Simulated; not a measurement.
# PdO2Ag2, a composed functional: a self-consistent calculation at fixed positions

Program: an electronic-structure code (development build), plane waves with its own PAW datasets. The cell is strained, with displaced atoms. It was generated, and needn't be a real material.

## Input

Lengths are in Å, energies in eV and positions fractional. Keys for the starting density, mixing and convergence are left out.

```yaml
crystal:
  lattice:
    - [0.002724, 3.032619, -0.00149]
    - [4.602062, 0.004125, -0.008105]
    - [2.311199, 1.520823, -4.99977]
  atoms:
    - { symbol: Pd, position: [0.003613, 0.036309, 0.001819] }
    - { symbol: O, position: [0.276963, 0.804278, 0.301638] }
    - { symbol: O, position: [0.586332, 0.097294, 0.75711] }
    - { symbol: Ag, position: [0.388582, 0.336592, 0.306621] }
    - { symbol: Ag, position: [0.636478, 0.653191, 0.717594] }
kpoints:
  mp_grid: { grid: [4, 3, 2], shift: [0, 0, 0] }
magnetization:
  spin_polarized: false
scf:
  occupations: { method: fermi_dirac, width: 0.0182 }
hamiltonian:
  pseudopotentials: { kind: paw }
  xc:
    exchange: pbe
    correlation: pbe
    exx: [{ coeff: 0.239, omega: 0.917 }, { coeff: 0.049 }]
basis:
  ecutwfc: 420
```

## Result

The hybrid ran on the mesh above. Its free energy and density were then corrected to a 6×4×4 mesh, by adding the change that a PBE run showed between the two meshes.

- Free energy: -23291.1994 eV per cell, -4658.2399 eV per atom (its zero depends on the PAW datasets)
- Valence electrons: 68
- k-points at the start of the run: 14
- Spin: not polarised

Electrons near each atom are the smooth valence density's integral over a sphere (radii in Å: Pd 1.40, O 0.95, Ag 1.40). The spheres may overlap, only waves up to 11 Å⁻¹ are summed, and the values aren't ionic charges.

| Atom | Electrons |
|---|---|
| Pd 1 | 17.64 |
| O 2 | 5.58 |
| O 3 | 5.68 |
| Ag 4 | 17.97 |
| Ag 5 | 18.00 |

Long-wave Fourier components of the smooth valence density, as its integral over the cell times exp(-iG·r), in electrons:

| h k l | d, Å | Re | Im |
|---|---|---|---|
| 0 0 1 | 4.995 | 4.75 | 0.75 |
| 0 1 1 | 4.185 | 0.96 | -1.61 |
| 0 1 0 | 4.174 | 3.07 | -1.81 |
| 1 0 1 | 2.903 | -6.60 | -0.14 |
| 1 0 0 | 2.901 | -10.7 | -0.89 |
| 0 1 2 | 2.702 | 24.6 | -4.77 |
| 0 1 -1 | 2.693 | 26.1 | -3.27 |
| 1 1 1 | 2.534 | 24.9 | -9.33 |
| 1 -1 0 | 2.530 | 23.4 | -1.27 |
| 0 0 2 | 2.498 | -15.3 | 5.26 |
| 0 2 1 | 2.301 | 34.1 | -1.24 |
| 1 1 2 | 2.263 | 1.50 | -1.16 |
| 1 -1 -1 | 2.258 | 8.65 | 2.40 |
| 1 1 0 | 2.258 | 6.17 | -0.51 |

This state isn't known to be the ground state.
